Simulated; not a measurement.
# FeSnAg2S3Se, r2SCAN with spin-orbit coupling: a self-consistent calculation at fixed positions

Program: an electronic-structure code (development build), plane waves with its own PAW datasets. The cell is a crystal's, with a point defect. It was generated, and needn't be a real material.

## Input

Lengths are in Å, energies in eV and positions fractional. Keys for the starting density, mixing and convergence are left out.

```yaml
crystal:
  lattice:
    - [0.021946, 5.69084, 0.031958]
    - [5.569984, 0.021946, 0.008186]
    - [2.78815, 2.825883, -5.420478]
  atoms:
    - { symbol: Fe, position: [0.032672, 0.001637, 0.992684], spin: 4, spin_axis: [0.00386, 0.99998, 0.00562] }
    - { symbol: Sn, position: [0.462116, 0.505949, 0.012924] }
    - { symbol: Ag, position: [0.271308, 0.70163, 0.487388] }
    - { symbol: Ag, position: [0.783198, 0.290732, 0.414785] }
    - { symbol: S, position: [0.350257, 0.376365, 0.746206] }
    - { symbol: S, position: [0.610168, 0.107633, 0.293658] }
    - { symbol: S, position: [0.878205, 0.865718, 0.76558] }
    - { symbol: Se, position: [0.088857, 0.644742, 0.26265] }
kpoints:
  mp_grid: { grid: [4, 4, 4], shift: [0.0, 0.0, 0.0] }
magnetization:
  noncollinear: true
  spin_orbit: true
scf:
  occupations: { method: fermi_dirac }
hamiltonian:
  pseudopotentials: { kind: paw_fr }
  xc: r2scan
basis:
  ecutwfc: 500
```

## Result

- Free energy: -33896.1343 eV per cell, -4237.0168 eV per atom (its zero depends on the PAW datasets)
- Energy extrapolated to zero smearing: -33896.1239 eV per cell
- Valence electrons: 102
- k-points at the start of the run: 64
- Spin: spinor wavefunctions
- Total spin moment of the cell: about (0.0, 4.0, 0.0) μB

Electrons near each atom are the smooth valence density's integral over a sphere (radii in Å: Fe 1.40, Sn 1.40, Ag 1.40, S 1.32, Se 1.40). The spheres may overlap, only waves up to 11 Å⁻¹ are summed, and the values aren't ionic charges. The spin moments are the program's own, under a smooth weight round each atom that overlaps its neighbours', so an atom can show some of a neighbour's spin and they needn't add up to the total.

| Atom | Electrons | Spin moment (x, y, z), μB |
|---|---|---|
| Fe 1 | 15.50 | 0.01, 3.17, 0.02 |
| Sn 2 | 12.24 | 0.00, 0.00, 0.00 |
| Ag 3 | 18.53 | 0.00, 0.06, 0.00 |
| Ag 4 | 18.69 | 0.00, 0.05, 0.00 |
| S 5 | 5.67 | 0.00, 0.10, 0.00 |
| S 6 | 5.76 | 0.00, 0.07, 0.00 |
| S 7 | 5.32 | 0.00, 0.09, 0.00 |
| Se 8 | 15.79 | 0.00, 0.10, 0.00 |

Long-wave Fourier components of the smooth valence density, as its integral over the cell times exp(-iG·r), in electrons:

| h k l | d, Å | Re | Im |
|---|---|---|---|
| 0 0 1 | 5.440 | -7.25 | -19.1 |
| 1 0 0 | 5.066 | 12.8 | -10.5 |
| 1 0 1 | 5.019 | 5.31 | -10.5 |
| 0 1 0 | 4.964 | -11.2 | 8.25 |
| 0 1 1 | 4.952 | 12.4 | 7.43 |
| 1 1 1 | 3.996 | 2.09 | -6.15 |
| 1 -1 0 | 3.965 | -14.4 | 1.77 |
| 1 1 0 | 3.236 | 42.5 | 15.8 |
| 1 -1 -1 | 3.213 | 48.5 | -31.7 |
| 1 1 2 | 3.205 | 42.0 | -9.27 |
| 1 -1 1 | 3.196 | 41.0 | 22.0 |
| 1 0 -1 | 3.074 | 1.25 | 4.89 |
| 0 1 -1 | 3.043 | 8.37 | -9.03 |
| 1 0 2 | 3.043 | -14.4 | -0.98 |

This state isn't known to be the ground state.
